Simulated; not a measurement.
# CaF6Ru, PBE +U: a self-consistent calculation at fixed positions

Program: an electronic-structure code (development build), plane waves with its own PAW datasets. The cell is a known structure type with other elements put in, then strained and with its atoms displaced. It was generated, and needn't be a real material.

## Input

Lengths are in Å, energies in eV and positions fractional. Keys for the starting density, mixing and convergence are left out.

```yaml
crystal:
  lattice:
    - [2.606126, 4.562531, 0.005677]
    - [-2.564625, 4.538571, 0.045452]
    - [-2.615731, 1.532528, 4.941254]
  atoms:
    - { symbol: Ca, position: [0.506883, 0.989195, 0.467365] }
    - { symbol: F, position: [0.243492, 0.807014, 0.814854] }
    - { symbol: F, position: [0.914182, 0.430045, 0.828567] }
    - { symbol: F, position: [0.604964, 0.148054, 0.808423] }
    - { symbol: F, position: [0.727366, 0.213392, 0.143943] }
    - { symbol: F, position: [0.13236, 0.541683, 0.230495] }
    - { symbol: F, position: [0.360383, 0.88957, 0.210059] }
    - { symbol: Ru, position: [0.94398, 0.075871, 0.955607] }
kpoints:
  mp_grid: { grid: [4, 5, 4], shift: [0.5, 0.5, 0.5] }
magnetization:
  spin_polarized: true
scf:
  occupations: { method: fermi_dirac }
hamiltonian:
  pseudopotentials: { kind: paw }
  xc: pbe
  hubbard:
    projectors: all-electron-ortho-atomic
    sites:
      - { species: Ru, l: d, u_eff: 1.81 }
      - { species: F, l: p, u_eff: 0.0 }
    v: [{ species: [Ru, F], l: [d, p], v: 1.13, r_cut: 1.871 }]
basis:
  ecutwfc: 420
```

## Result

- Free energy: -12544.1888 eV per cell, -1568.0236 eV per atom (its zero depends on the PAW datasets)
- Energy extrapolated to zero smearing: -12544.1885 eV per cell
- Valence electrons: 68
- k-points at the start of the run: 40
- Spin: collinear
- Total spin moment of the cell: about 2.0 μB

Electrons near each atom are the smooth valence density's integral over a sphere (radii in Å: Ca 1.40, F 0.96, Ru 1.40). The spheres may overlap, only waves up to 11 Å⁻¹ are summed, and the values aren't ionic charges. The spin moments are the program's own, from other spheres that don't overlap.

| Atom | Electrons | Spin moment, μB |
|---|---|---|
| Ca 1 | 8.58 | 0.00 |
| F 2 | 6.72 | 0.04 |
| F 3 | 7.08 | 0.17 |
| F 4 | 6.80 | 0.08 |
| F 5 | 6.91 | 0.07 |
| F 6 | 6.72 | 0.04 |
| F 7 | 6.73 | 0.00 |
| Ru 8 | 17.71 | 0.78 |

Long-wave Fourier components of the smooth valence density, as its integral over the cell times exp(-iG·r), in electrons:

| h k l | d, Å | Re | Im |
|---|---|---|---|
| 0 0 1 | 4.912 | 19.1 | 1.63 |
| 1 1 0 | 4.334 | 10.4 | -0.96 |
| 0 1 1 | 4.307 | 8.08 | -6.63 |
| 1 0 0 | 4.306 | 4.01 | 1.66 |
| 1 1 1 | 3.891 | 23.2 | 3.75 |
| 1 0 -1 | 3.862 | 22.3 | 0.89 |
| 0 1 0 | 3.795 | 17.0 | -6.75 |
| 0 1 2 | 2.872 | 11.9 | -1.36 |
| 1 1 -1 | 2.848 | 15.5 | -5.69 |
| 1 0 1 | 2.843 | 8.02 | 8.89 |
| 2 1 0 | 2.627 | 3.82 | 0.38 |
| 1 2 1 | 2.606 | -4.09 | 0.54 |
| 1 -1 -1 | 2.585 | -4.61 | 1.85 |
| 1 1 2 | 2.487 | 3.65 | -2.04 |

This state isn't known to be the ground state.
